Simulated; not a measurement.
# Os4Se7, a composed functional: a self-consistent calculation at fixed positions

Program: an electronic-structure code (development build), plane waves with its own PAW datasets. The cell is a crystal's, with a point defect. It was generated, and needn't be a real material. It carries a charge of -1 e.

## Input

Lengths are in Å, energies in eV and positions fractional. Keys for the starting density, mixing and convergence are left out.

```yaml
crystal:
  lattice:
    - [5.901353, -0.005738, -0.079594]
    - [-0.005738, 5.951232, 0.010557]
    - [-0.079594, 0.010557, 5.962252]
  atoms:
    - { symbol: Os, position: [0.001857, 0.998427, 0.003044] }
    - { symbol: Os, position: [0.504467, 0.000697, 0.498199] }
    - { symbol: Os, position: [0.497442, 0.49692, 0.992445] }
    - { symbol: Os, position: [0.004969, 0.501625, 0.498305] }
    - { symbol: Se, position: [0.387155, 0.378589, 0.376108] }
    - { symbol: Se, position: [0.131151, 0.613807, 0.886657] }
    - { symbol: Se, position: [0.881828, 0.122933, 0.623864] }
    - { symbol: Se, position: [0.623101, 0.881152, 0.115622] }
    - { symbol: Se, position: [0.616366, 0.606909, 0.616132] }
    - { symbol: Se, position: [0.886748, 0.378408, 0.130411] }
    - { symbol: Se, position: [0.117587, 0.894302, 0.379038] }
kpoints:
  mp_grid: { grid: [3, 3, 3], shift: [0.5, 0.5, 0.0] }
magnetization:
  spin_polarized: false
scf:
  occupations: { method: fermi_dirac }
  lower_state_search: "off"
hamiltonian:
  pseudopotentials: { kind: paw }
  xc: { exchange: { rpw86: 0.5, pbe: 0.5 }, correlation: pbe }
total_charge: -1
basis:
  ecutwfc: 420
```

## Result

- Free energy: -84072.8149 eV per cell, -7642.9832 eV per atom (its zero depends on the PAW datasets)
- Energy extrapolated to zero smearing: -84072.7426 eV per cell
- Valence electrons: 177
- k-points at the start of the run: 14
- Spin: not polarised

Electrons near each atom are the smooth valence density's integral over a sphere (radii in Å: Os 1.40, Se 1.40). The spheres may overlap, only waves up to 11 Å⁻¹ are summed, and the values aren't ionic charges.

| Atom | Electrons |
|---|---|
| Os 1 | 15.06 |
| Os 2 | 15.04 |
| Os 3 | 15.08 |
| Os 4 | 15.17 |
| Se 5 | 15.42 |
| Se 6 | 15.44 |
| Se 7 | 15.41 |
| Se 8 | 15.20 |
| Se 9 | 15.40 |
| Se 10 | 15.40 |
| Se 11 | 15.42 |

Long-wave Fourier components of the smooth valence density, as the integral over the cell of the density times exp(-iG·r), in electrons:

| h k l | d, Å | Re | Im |
|---|---|---|---|
| 0 0 1 | 5.961 | -10.0 | -10.8 |
| 0 1 0 | 5.951 | -10.6 | 7.01 |
| 1 0 0 | 5.900 | 9.82 | 8.65 |
| 1 0 -1 | 4.250 | 12.2 | 0.17 |
| 0 1 1 | 4.219 | -12.3 | 0.34 |
| 0 1 -1 | 4.204 | -0.39 | 15.0 |
| 1 -1 0 | 4.194 | 2.19 | 13.9 |
| 1 1 0 | 4.186 | 14.5 | 0.46 |
| 1 0 1 | 4.138 | 1.39 | 9.12 |
| 1 -1 -1 | 3.465 | 14.0 | 9.95 |
| 1 1 -1 | 3.453 | 12.9 | -7.66 |
| 1 1 1 | 3.399 | 11.7 | 11.4 |
| 1 -1 1 | 3.396 | -3.88 | 10.9 |
| 0 0 2 | 2.980 | 40.4 | -9.81 |

This state isn't known to be the ground state.
